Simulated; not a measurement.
# Mn2Ni2, a composed functional: a self-consistent calculation at fixed positions

Program: an electronic-structure code (development build), plane waves with its own PAW datasets. The cell is a known structure type with other elements put in, at an estimated volume. It was generated, and needn't be a real material.

## Input

Lengths are in Å, energies in eV and positions fractional. Keys for the starting density, mixing and convergence are left out.

```yaml
crystal:
  lattice:
    - [3.672168, 0.0, 0.0]
    - [0.0, 3.672168, 0.0]
    - [0.0, 0.0, 3.470223]
  atoms:
    - { symbol: Mn, position: [0.0, 0.5, 0.5] }
    - { symbol: Mn, position: [0.5, 0.0, 0.5] }
    - { symbol: Ni, position: [0.0, 0.0, 0.0] }
    - { symbol: Ni, position: [0.5, 0.5, 0.0] }
kpoints:
  mp_grid: { grid: [5, 5, 5], shift: [0.0, 0.0, 0.5] }
magnetization:
  spin_polarized: false
scf:
  occupations: { method: gaussian, width: 0.0998 }
  lower_state_search: "off"
hamiltonian:
  pseudopotentials: { kind: paw }
  xc: { exchange: r2scan, correlation: pbesol }
basis:
  ecutwfc: 500
```

## Result

- Free energy: -19512.7993 eV per cell, -4878.1998 eV per atom (its zero depends on the PAW datasets)
- Energy extrapolated to zero smearing: -19512.7744 eV per cell
- Valence electrons: 66
- k-points at the start of the run: 18
- Spin: not polarised

Electrons near each atom are the smooth valence density's integral over a sphere (radii in Å: Mn 1.40, Ni 1.38). The spheres may overlap, only waves up to 11 Å⁻¹ are summed, and the values aren't ionic charges.

| Atom | Electrons |
|---|---|
| Mn 1 | 14.78 |
| Mn 2 | 14.78 |
| Ni 3 | 17.96 |
| Ni 4 | 17.96 |

Long-wave Fourier components of the smooth valence density, as its integral over the cell times exp(-iG·r), in electrons:

| h k l | d, Å | Re | Im |
|---|---|---|---|
| 0 0 1 | 3.470 | 6.45 | 0.00 |
| 1 1 0 | 2.597 | 6.42 | 0.00 |
| 1 -1 0 | 2.597 | 6.42 | 0.00 |
| 1 1 1 | 2.079 | 37.0 | 0.00 |
| 1 1 -1 | 2.079 | 37.0 | 0.00 |
| 1 -1 1 | 2.079 | 37.0 | 0.00 |
| 1 -1 -1 | 2.079 | 37.0 | 0.00 |
| 0 2 0 | 1.836 | 32.9 | 0.00 |
| 2 0 0 | 1.836 | 32.9 | 0.00 |
| 0 0 2 | 1.735 | 31.1 | 0.00 |
| 0 2 1 | 1.623 | 5.54 | 0.00 |
| 0 2 -1 | 1.623 | 5.54 | 0.00 |
| 2 0 1 | 1.623 | 5.54 | 0.00 |
| 2 0 -1 | 1.623 | 5.54 | 0.00 |

This state isn't known to be the ground state.
